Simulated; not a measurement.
# Au2Br6, a composed functional: a self-consistent calculation at fixed positions

Program: an electronic-structure code (development build), plane waves with its own PAW datasets. The cell is a known structure type with other elements put in, then strained and with its atoms displaced. It was generated, and needn't be a real material.

## Input

Lengths are in Å, energies in eV and positions fractional. Keys for the starting density, mixing and convergence are left out.

```yaml
crystal:
  lattice:
    - [3.835747, 6.673042, 0.014208]
    - [-3.826848, 6.667904, 0.031827]
    - [-0.009752, 0.014711, 4.240661]
  atoms:
    - { symbol: Au, position: [0.338156, 0.327547, 0.231334] }
    - { symbol: Au, position: [0.667945, 0.662966, 0.743968] }
    - { symbol: Br, position: [0.376747, 0.915591, 0.262255] }
    - { symbol: Br, position: [0.08688, 0.278321, 0.748254] }
    - { symbol: Br, position: [0.709121, 0.380783, 0.255416] }
    - { symbol: Br, position: [0.614298, 0.088058, 0.768448] }
    - { symbol: Br, position: [0.913482, 0.710921, 0.233222] }
    - { symbol: Br, position: [0.291001, 0.630813, 0.753837] }
kpoints:
  mp_grid: { grid: [3, 3, 4], shift: [0.5, 0.5, 0.5] }
magnetization:
  spin_polarized: false
scf:
  occupations: { method: cold, width: 0.0636 }
  lower_state_search: "off"
hamiltonian:
  pseudopotentials: { kind: paw }
  xc: { exchange: pbe, correlation: lyp }
basis:
  ecutwfc: 420
```

## Result

- Free energy: -42965.0562 eV per cell, -5370.6320 eV per atom (its zero depends on the PAW datasets)
- Energy extrapolated to zero smearing: -42965.0527 eV per cell
- Valence electrons: 80
- k-points at the start of the run: 18
- Spin: not polarised

Electrons near each atom are the smooth valence density's integral over a sphere (radii in Å: Au 1.40, Br 1.40). The spheres may overlap, only waves up to 11 Å⁻¹ are summed, and the values aren't ionic charges.

| Atom | Electrons |
|---|---|
| Au 1 | 17.50 |
| Au 2 | 17.51 |
| Br 3 | 5.88 |
| Br 4 | 5.88 |
| Br 5 | 5.89 |
| Br 6 | 5.90 |
| Br 7 | 5.89 |
| Br 8 | 5.88 |

Long-wave Fourier components of the smooth valence density, as its integral over the cell times exp(-iG·r), in electrons:

| h k l | d, Å | Re | Im |
|---|---|---|---|
| 1 1 0 | 6.670 | -18.0 | -0.86 |
| 1 0 0 | 6.648 | -18.8 | 0.08 |
| 0 1 0 | 6.641 | -17.4 | -0.39 |
| 0 0 1 | 4.241 | 1.71 | 0.11 |
| 2 1 0 | 3.848 | 18.7 | -0.73 |
| 1 2 0 | 3.844 | 17.6 | 1.40 |
| 1 -1 0 | 3.831 | 18.5 | -1.91 |
| 1 1 1 | 3.590 | 16.8 | 3.27 |
| 0 1 1 | 3.586 | -17.7 | -1.95 |
| 1 0 -1 | 3.576 | 16.4 | -1.54 |
| 1 0 1 | 3.574 | -17.2 | -1.00 |
| 1 1 -1 | 3.567 | -18.4 | 2.47 |
| 0 1 -1 | 3.562 | 16.8 | -1.24 |
| 2 2 0 | 3.335 | -15.5 | -0.72 |

This state isn't known to be the ground state.
